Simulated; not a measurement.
# Ga3S3Y3, r2SCAN: a self-consistent calculation at fixed positions

Program: an electronic-structure code (development build), plane waves with its own PAW datasets. The cell is a known structure type with other elements put in, at an estimated volume. It was generated, and needn't be a real material.

## Input

Lengths are in Å, energies in eV and positions fractional. Keys for the starting density, mixing and convergence are left out.

```yaml
crystal:
  lattice:
    - [3.791242, 6.566621, 0.0]
    - [-3.791242, 6.566621, 0.0]
    - [0.0, 0.0, 4.593902]
  atoms:
    - { symbol: Ga, position: [0.6667, 0.6666, 0.5] }
    - { symbol: Ga, position: [0.3333, 0.3334, 0.5] }
    - { symbol: S, position: [0.7558, 0.2442, 0.5] }
    - { symbol: S, position: [0.2442, 0.0, 0.5] }
    - { symbol: S, position: [0.0, 0.7558, 0.5] }
    - { symbol: Ga, position: [0.0, 0.0, 0.0] }
    - { symbol: "Y", position: [0.42356, 0.57644, 0.0] }
    - { symbol: "Y", position: [0.57644, 0.0, 0.0] }
    - { symbol: "Y", position: [0.0, 0.42356, 0.0] }
kpoints:
  mp_grid: { grid: [3, 3, 4], shift: [0.0, 0.0, 0.5] }
magnetization:
  spin_polarized: false
scf:
  occupations: { method: fermi_dirac, width: 0.0264 }
  lower_state_search: "off"
hamiltonian:
  pseudopotentials: { kind: paw }
  xc: r2scan
basis:
  ecutwfc: 500
```

## Result

- Free energy: -25671.2173 eV per cell, -2852.3575 eV per atom (its zero depends on the PAW datasets)
- Energy extrapolated to zero smearing: -25671.2057 eV per cell
- Valence electrons: 90
- k-points at the start of the run: 8
- Spin: not polarised

Electrons near each atom are the smooth valence density's integral over a sphere (radii in Å: Ga 1.40, S 1.32, Y 1.40). The spheres may overlap, only waves up to 11 Å⁻¹ are summed, and the values aren't ionic charges.

| Atom | Electrons |
|---|---|
| Ga 1 | 11.89 |
| Ga 2 | 11.89 |
| S 3 | 5.11 |
| S 4 | 5.11 |
| S 5 | 5.11 |
| Ga 6 | 11.77 |
| Y 7 | 8.68 |
| Y 8 | 8.68 |
| Y 9 | 8.68 |

Long-wave Fourier components of the smooth valence density, as its integral over the cell times exp(-iG·r), in electrons:

| h k l | d, Å | Re | Im |
|---|---|---|---|
| 0 1 0 | 6.567 | -1.56 | 0.00 |
| 1 0 0 | 6.567 | -1.55 | 0.00 |
| 1 1 0 | 6.567 | -1.55 | 0.00 |
| 0 0 1 | 4.594 | -1.24 | 0.00 |
| 1 2 0 | 3.791 | 19.7 | 4.20 |
| 1 -1 0 | 3.791 | 19.7 | 4.20 |
| 2 1 0 | 3.791 | 19.7 | -4.20 |
| 0 1 1 | 3.764 | 11.3 | 0.00 |
| 0 1 -1 | 3.764 | 11.3 | 0.00 |
| 1 0 1 | 3.764 | 11.3 | 0.00 |
| 1 0 -1 | 3.764 | 11.3 | 0.00 |
| 1 1 1 | 3.764 | 11.3 | 0.00 |
| 1 1 -1 | 3.764 | 11.3 | 0.00 |
| 0 2 0 | 3.283 | 8.97 | 0.00 |

This state isn't known to be the ground state.
